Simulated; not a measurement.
# AgBi, PBE0: a self-consistent calculation at fixed positions

Program: an electronic-structure code (development build), plane waves with its own PAW datasets. The cell is a known structure type with other elements put in, then strained and with its atoms displaced. It was generated, and needn't be a real material.

## Input

Lengths are in Å, energies in eV and positions fractional. Keys for the starting density, mixing and convergence are left out.

```yaml
crystal:
  lattice:
    - [-0.013919, 3.019579, 3.036792]
    - [3.028888, -0.067169, 3.090041]
    - [2.985981, 3.029921, -0.024261]
  atoms:
    - { symbol: Ag, position: [0.941918, 0.948913, 0.03975] }
    - { symbol: Bi, position: [0.516278, 0.51408, 0.499673] }
kpoints:
  mp_grid: { grid: [3, 3, 3], shift: [0, 0, 0] }
magnetization:
  spin_polarized: false
scf:
  occupations: { method: cold, width: 0.0143 }
hamiltonian:
  pseudopotentials: { kind: paw }
  xc: pbe0
basis:
  ecutwfc: 420
```

## Result

The hybrid ran on the mesh above. Its free energy and density were then corrected to a 5×5×5 mesh, by adding the change that a PBE run showed between the two meshes.

- Free energy: -19989.6706 eV per cell, -9994.8353 eV per atom (its zero depends on the PAW datasets)
- Valence electrons: 34
- k-points at the start of the run: 14
- Spin: not polarised

Electrons near each atom are the smooth valence density's integral over a sphere (radii in Å: Ag 1.40, Bi 1.40). The spheres may overlap, only waves up to 11 Å⁻¹ are summed, and the values aren't ionic charges.

| Atom | Electrons |
|---|---|
| Ag 1 | 18.06 |
| Bi 2 | 12.75 |

Long-wave Fourier components of the smooth valence density, as its integral over the cell times exp(-iG·r), in electrons:

| h k l | d, Å | Re | Im |
|---|---|---|---|
| 0 1 0 | 3.583 | 4.15 | 5.29 |
| 0 0 1 | 3.516 | 4.40 | -3.48 |
| 1 0 0 | 3.502 | 3.95 | 5.92 |
| 1 1 1 | 3.480 | 3.68 | 7.60 |
| 1 1 0 | 3.075 | 17.8 | 6.67 |
| 1 0 1 | 3.057 | 20.7 | 0.68 |
| 0 1 1 | 3.014 | 20.5 | 0.24 |
| 0 1 -1 | 2.196 | 13.1 | 4.65 |
| 1 -1 0 | 2.167 | 14.3 | 0.34 |
| 1 2 1 | 2.162 | 11.6 | 5.00 |
| 1 0 -1 | 2.143 | 12.4 | 4.78 |
| 2 1 1 | 2.141 | 11.1 | 5.17 |
| 1 1 2 | 2.127 | 13.8 | 0.77 |
| 1 2 0 | 1.871 | 0.37 | 7.49 |

This state isn't known to be the ground state.
